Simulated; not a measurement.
# Ca2Pd6O8, PBE: a self-consistent calculation at fixed positions

Program: an electronic-structure code (development build), plane waves with its own PAW datasets. The cell is strained, with displaced atoms. It was generated, and needn't be a real material.

## Input

Lengths are in Å, energies in eV and positions fractional. Keys for the starting density, mixing and convergence are left out.

```yaml
crystal:
  lattice:
    - [5.650031, 0.013456, 0.021707]
    - [0.013456, 5.735482, 0.016176]
    - [0.021707, 0.016176, 5.844896]
  atoms:
    - { symbol: Ca, position: [0.980117, 0.02338, 0.047102] }
    - { symbol: Ca, position: [0.484457, 0.502684, 0.534666] }
    - { symbol: Pd, position: [0.243034, 0.011476, 0.53574] }
    - { symbol: Pd, position: [0.487377, 0.740359, 0.001994] }
    - { symbol: Pd, position: [0.773931, 0.990329, 0.51551] }
    - { symbol: Pd, position: [0.515512, 0.288257, 0.999759] }
    - { symbol: Pd, position: [0.032295, 0.452761, 0.780142] }
    - { symbol: Pd, position: [0.021001, 0.531286, 0.291668] }
    - { symbol: O, position: [0.258191, 0.251164, 0.220261] }
    - { symbol: O, position: [0.267056, 0.720469, 0.749772] }
    - { symbol: O, position: [0.748506, 0.788362, 0.239434] }
    - { symbol: O, position: [0.751322, 0.25686, 0.734651] }
    - { symbol: O, position: [0.777315, 0.771347, 0.774979] }
    - { symbol: O, position: [0.739334, 0.28717, 0.208251] }
    - { symbol: O, position: [0.248455, 0.253626, 0.751916] }
    - { symbol: O, position: [0.277433, 0.712272, 0.296362] }
kpoints:
  mp_grid: { grid: [3, 3, 3], shift: [0.0, 0.0, 0.5] }
magnetization:
  spin_polarized: false
scf:
  occupations: { method: fermi_dirac }
  lower_state_search: "off"
hamiltonian:
  pseudopotentials: { kind: paw }
  xc: pbe
basis:
  ecutwfc: 420
```

## Result

- Free energy: -50002.9367 eV per cell, -3125.1835 eV per atom (its zero depends on the PAW datasets)
- Energy extrapolated to zero smearing: -50002.8711 eV per cell
- Valence electrons: 176
- k-points at the start of the run: 14
- Spin: not polarised

Electrons near each atom are the smooth valence density's integral over a sphere (radii in Å: Ca 1.40, Pd 1.40, O 0.95). The spheres may overlap, only waves up to 11 Å⁻¹ are summed, and the values aren't ionic charges.

| Atom | Electrons |
|---|---|
| Ca 1 | 8.76 |
| Ca 2 | 8.82 |
| Pd 3 | 17.53 |
| Pd 4 | 17.61 |
| Pd 5 | 17.60 |
| Pd 6 | 18.11 |
| Pd 7 | 18.27 |
| Pd 8 | 17.76 |
| O 9 | 5.64 |
| O 10 | 5.72 |
| O 11 | 5.68 |
| O 12 | 5.72 |
| O 13 | 5.61 |
| O 14 | 5.76 |
| O 15 | 5.99 |
| O 16 | 5.77 |

Long-wave Fourier components of the smooth valence density, as its integral over the cell times exp(-iG·r), in electrons:

| h k l | d, Å | Re | Im |
|---|---|---|---|
| 0 0 1 | 5.845 | 0.79 | 4.88 |
| 0 1 0 | 5.735 | -5.79 | -2.60 |
| 1 0 0 | 5.650 | 1.48 | -4.78 |
| 0 1 1 | 4.105 | -10.3 | -2.64 |
| 0 1 -1 | 4.082 | -23.5 | -5.70 |
| 1 0 1 | 4.078 | -14.3 | 2.87 |
| 1 0 -1 | 4.047 | -21.1 | 5.13 |
| 1 1 0 | 4.034 | -5.40 | 5.57 |
| 1 -1 0 | 4.016 | -5.47 | 11.2 |
| 1 1 1 | 3.335 | 8.71 | -3.34 |
| 1 -1 1 | 3.312 | -3.35 | 2.37 |
| 1 -1 -1 | 3.307 | 5.20 | 0.58 |
| 1 1 -1 | 3.306 | -2.40 | -1.88 |
| 0 0 2 | 2.922 | 0.75 | -4.47 |

This state isn't known to be the ground state.
